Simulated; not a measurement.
# CeZn2Mg, r2SCAN: a self-consistent calculation at fixed positions

Program: an electronic-structure code (development build), plane waves with its own PAW datasets. The cell matches entry 2214423 of the Crystallography Open Database, at 1.008 times its volume per atom.

## Input

Lengths are in Å, energies in eV and positions fractional. Keys for the starting density, mixing and convergence are left out.

```yaml
crystal:
  lattice:
    - [0.0, 3.527494, 3.527494]
    - [3.527494, 0.0, 3.527494]
    - [3.527494, 3.527494, 0.0]
  atoms:
    - { symbol: Ce, position: [0.0, 0.0, 0.0] }
    - { symbol: Zn, position: [0.25, 0.25, 0.25] }
    - { symbol: Zn, position: [0.75, 0.75, 0.75] }
    - { symbol: Mg, position: [0.5, 0.5, 0.5] }
kpoints:
  mp_grid: { grid: [5, 5, 5], shift: [0.0, 0.0, 0.0] }
magnetization:
  spin_polarized: false
scf:
  occupations: { method: fermi_dirac }
  lower_state_search: "off"
hamiltonian:
  pseudopotentials: { kind: paw }
  xc: r2scan
basis:
  ecutwfc: 500
```

## Result

- Free energy: -15168.5593 eV per cell, -3792.1398 eV per atom (its zero depends on the PAW datasets)
- Energy extrapolated to zero smearing: -15168.4676 eV per cell
- Valence electrons: 46
- k-points at the start of the run: 10
- Spin: not polarised

Electrons near each atom are the smooth valence density's integral over a sphere (radii in Å: Ce 1.40, Zn 1.40, Mg 1.40). The spheres may overlap, only waves up to 11 Å⁻¹ are summed, and the values aren't ionic charges.

| Atom | Electrons |
|---|---|
| Ce 1 | 9.38 |
| Zn 2 | 11.26 |
| Zn 3 | 11.26 |
| Mg 4 | 8.92 |

Long-wave Fourier components of the smooth valence density, as its integral over the cell times exp(-iG·r), in electrons:

| h k l | d, Å | Re | Im |
|---|---|---|---|
| 1 1 1 | 4.073 | -1.22 | 0.00 |
| 0 0 1 | 4.073 | -1.22 | 0.00 |
| 0 1 0 | 4.073 | -1.22 | 0.00 |
| 1 0 0 | 4.073 | -1.22 | 0.00 |
| 0 1 1 | 3.527 | -5.06 | 0.00 |
| 1 0 1 | 3.527 | -5.06 | 0.00 |
| 1 1 0 | 3.527 | -5.06 | 0.00 |
| 0 1 -1 | 2.494 | 24.6 | 0.00 |
| 1 0 -1 | 2.494 | 24.6 | 0.00 |
| 1 1 2 | 2.494 | 24.6 | 0.00 |
| 1 2 1 | 2.494 | 24.6 | 0.00 |
| 1 -1 0 | 2.494 | 24.6 | 0.00 |
| 2 1 1 | 2.494 | 24.6 | 0.00 |
| 1 2 0 | 2.127 | -3.98 | 0.00 |

This state isn't known to be the ground state.
